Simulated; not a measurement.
# N4Sr4, a composed functional: a self-consistent calculation at fixed positions

Program: an electronic-structure code (development build), plane waves with its own PAW datasets. The cell matches entry 1534681 of the Crystallography Open Database, at 1.036 times its volume per atom.

## Input

Lengths are in Å, energies in eV and positions fractional. Keys for the starting density, mixing and convergence are left out.

```yaml
crystal:
  lattice:
    - [0.0, 3.855102, 0.0]
    - [6.810384, -1.927551, 0.0]
    - [0.558978, 0.0, -6.780097]
  atoms:
    - { symbol: "N", position: [0.0221, 0.0442, 0.9167] }
    - { symbol: "N", position: [0.9779, 0.9558, 0.0833] }
    - { symbol: Sr, position: [0.3559, 0.7118, 0.908] }
    - { symbol: Sr, position: [0.6441, 0.2882, 0.092] }
    - { symbol: "N", position: [0.2441, 0.4882, 0.2514] }
    - { symbol: "N", position: [0.7559, 0.5118, 0.7486] }
    - { symbol: Sr, position: [0.154, 0.308, 0.6074] }
    - { symbol: Sr, position: [0.846, 0.692, 0.3926] }
kpoints:
  mp_grid: { grid: [3, 2, 2], shift: [0, 0, 0] }
magnetization:
  spin_polarized: false
scf:
  occupations: { method: fermi_dirac }
hamiltonian:
  pseudopotentials: { kind: paw }
  xc: { exchange: pbe, correlation: pbe, exx: { coeff: 0.384 } }
basis:
  ecutwfc: 420
```

## Result

The hybrid ran on the mesh above. Its free energy and density were then corrected to a 5×3×3 mesh, by adding the change that a PBE run showed between the two meshes.

- Free energy: -15729.7204 eV per cell, -1966.2151 eV per atom (its zero depends on the PAW datasets)
- Valence electrons: 60
- k-points at the start of the run: 8
- Spin: not polarised

Electrons near each atom are the smooth valence density's integral over a sphere (radii in Å: N 1.02, Sr 1.40). The spheres may overlap, only waves up to 11 Å⁻¹ are summed, and the values aren't ionic charges.

| Atom | Electrons |
|---|---|
| N 1 | 5.28 |
| N 2 | 5.28 |
| Sr 3 | 8.08 |
| Sr 4 | 8.08 |
| N 5 | 4.70 |
| N 6 | 4.70 |
| Sr 7 | 8.11 |
| Sr 8 | 8.11 |

Long-wave Fourier components of the smooth valence density, as its integral over the cell times exp(-iG·r), in electrons:

| h k l | d, Å | Re | Im |
|---|---|---|---|
| 0 1 0 | 6.787 | -10.9 | 0.00 |
| 0 0 1 | 6.780 | 8.93 | 0.00 |
| 0 1 1 | 5.007 | 9.80 | 0.00 |
| 0 1 -1 | 4.611 | 6.96 | 0.00 |
| 1 0 0 | 3.708 | 7.32 | 0.00 |
| 1 -1 0 | 3.708 | 7.36 | 0.00 |
| 0 2 0 | 3.394 | -3.33 | 0.00 |
| 0 0 2 | 3.390 | 1.88 | 0.00 |
| 1 0 1 | 3.285 | -1.58 | 0.00 |
| 1 -1 -1 | 3.285 | -1.47 | 0.00 |
| 1 0 -1 | 3.223 | -6.16 | 0.00 |
| 1 -1 1 | 3.223 | -6.20 | 0.00 |
| 0 2 1 | 3.140 | 4.81 | 0.00 |
| 0 1 2 | 3.138 | -7.14 | 0.00 |

A later search on this cell and these settings reached a state 32 meV per atom lower, so the state above isn't the ground state.
